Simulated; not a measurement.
# Al6La2, a composed functional: a self-consistent calculation at fixed positions

Program: an electronic-structure code (development build), plane waves with its own PAW datasets. The cell is a known structure type with other elements put in, at an estimated volume. It was generated, and needn't be a real material.

## Input

Lengths are in Å, energies in eV and positions fractional. Keys for the starting density, mixing and convergence are left out.

```yaml
crystal:
  lattice:
    - [0.0, 4.346258, 0.0]
    - [4.346258, 0.0, 0.0]
    - [2.173129, 2.173129, -9.374856]
  atoms:
    - { symbol: Al, position: [0.5, 0.0, 0.0] }
    - { symbol: Al, position: [0.0, 0.5, 0.0] }
    - { symbol: Al, position: [0.75, 0.25, 0.5] }
    - { symbol: Al, position: [0.25, 0.75, 0.5] }
    - { symbol: Al, position: [0.3751, 0.3751, 0.2498] }
    - { symbol: Al, position: [0.6249, 0.6249, 0.7502] }
    - { symbol: La, position: [0.1191, 0.1191, 0.7618] }
    - { symbol: La, position: [0.8809, 0.8809, 0.2382] }
kpoints:
  mp_grid: { grid: [4, 4, 2], shift: [0.0, 0.0, 0.5] }
magnetization:
  spin_polarized: false
scf:
  occupations: { method: fermi_dirac }
  lower_state_search: "off"
hamiltonian:
  pseudopotentials: { kind: paw }
  xc:
    exchange: { pbe: { weight: 1.0, kappa: 1.283, mu: 0.1683 } }
    correlation: pbe
basis:
  ecutwfc: 420
```

## Result

- Free energy: -15593.4201 eV per cell, -1949.1775 eV per atom (its zero depends on the PAW datasets)
- Energy extrapolated to zero smearing: -15593.3543 eV per cell
- Valence electrons: 40
- k-points at the start of the run: 10
- Spin: not polarised

Electrons near each atom are the smooth valence density's integral over a sphere (radii in Å: Al 1.40, La 1.40). The spheres may overlap, only waves up to 11 Å⁻¹ are summed, and the values aren't ionic charges.

| Atom | Electrons |
|---|---|
| Al 1 | 1.95 |
| Al 2 | 1.95 |
| Al 3 | 1.85 |
| Al 4 | 1.85 |
| Al 5 | 1.93 |
| Al 6 | 1.93 |
| La 7 | 8.38 |
| La 8 | 8.38 |

Long-wave Fourier components of the smooth valence density, as the integral over the cell of the density times exp(-iG·r), in electrons:

| h k l | d, Å | Re | Im |
|---|---|---|---|
| 0 0 1 | 9.375 | 1.48 | 0.00 |
| 0 0 2 | 4.687 | -10.9 | 0.00 |
| 0 1 0 | 4.234 | 7.54 | 0.00 |
| 0 1 1 | 4.234 | 7.53 | 0.00 |
| 1 0 0 | 4.234 | 7.54 | 0.00 |
| 1 0 1 | 4.234 | 7.53 | 0.00 |
| 0 1 2 | 3.568 | -5.19 | 0.00 |
| 0 1 -1 | 3.568 | -5.18 | 0.00 |
| 1 0 2 | 3.568 | -5.19 | 0.00 |
| 1 0 -1 | 3.568 | -5.18 | 0.00 |
| 0 0 3 | 3.125 | -1.94 | 0.00 |
| 1 1 1 | 3.073 | 7.13 | 0.00 |
| 1 -1 0 | 3.073 | 7.13 | 0.00 |
| 1 1 0 | 2.920 | 0.55 | 0.00 |

This state isn't known to be the ground state.
